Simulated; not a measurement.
# SeLu, PBE: a self-consistent calculation at fixed positions

Program: an electronic-structure code (development build), plane waves with its own PAW datasets. The cell is a known structure type with other elements put in, then strained and with its atoms displaced. It was generated, and needn't be a real material.

## Input

Lengths are in Å, energies in eV and positions fractional. Keys for the starting density, mixing and convergence are left out.

```yaml
crystal:
  lattice:
    - [0.014281, 2.880119, 2.867099]
    - [2.899027, -0.003704, 2.885084]
    - [2.867812, 2.866889, 0.02751]
  atoms:
    - { symbol: Se, position: [0.511932, 0.49303, 0.498402] }
    - { symbol: Lu, position: [0.963788, 0.028726, 0.982253] }
kpoints:
  mp_grid: { grid: [5, 5, 6], shift: [0.5, 0.5, 0.0] }
magnetization:
  spin_polarized: false
scf:
  occupations: { method: fermi_dirac }
  lower_state_search: "off"
hamiltonian:
  pseudopotentials: { kind: paw }
  xc: pbe
basis:
  ecutwfc: 420
```

## Result

- Free energy: -20204.4332 eV per cell, -10102.2166 eV per atom (its zero depends on the PAW datasets)
- Energy extrapolated to zero smearing: -20204.4150 eV per cell
- Valence electrons: 41
- k-points at the start of the run: 76
- Spin: not polarised

Electrons near each atom are the smooth valence density's integral over a sphere (radii in Å: Se 1.40, Lu 1.40). The spheres may overlap, only waves up to 11 Å⁻¹ are summed, and the values aren't ionic charges.

| Atom | Electrons |
|---|---|
| Se 1 | 15.21 |
| Lu 2 | 22.87 |

Long-wave Fourier components of the smooth valence density, as its integral over the cell times exp(-iG·r), in electrons:

| h k l | d, Å | Re | Im |
|---|---|---|---|
| 0 1 0 | 3.336 | 6.25 | -3.80 |
| 1 1 1 | 3.330 | 6.32 | 3.14 |
| 1 0 0 | 3.308 | 6.08 | 4.99 |
| 0 0 1 | 3.288 | 6.38 | 1.90 |
| 0 1 1 | 2.876 | 27.3 | -0.59 |
| 1 0 1 | 2.875 | 26.3 | 4.89 |
| 1 1 0 | 2.862 | 27.2 | 0.46 |
| 1 2 1 | 2.045 | 20.8 | -0.10 |
| 1 -1 0 | 2.039 | 19.6 | 4.13 |
| 2 1 1 | 2.032 | 19.7 | 4.04 |
| 1 1 2 | 2.027 | 20.1 | 3.30 |
| 0 1 -1 | 2.025 | 20.0 | -3.38 |
| 1 0 -1 | 2.013 | 20.4 | 0.79 |
| 0 2 1 | 1.743 | 3.76 | -3.31 |

This state isn't known to be the ground state.
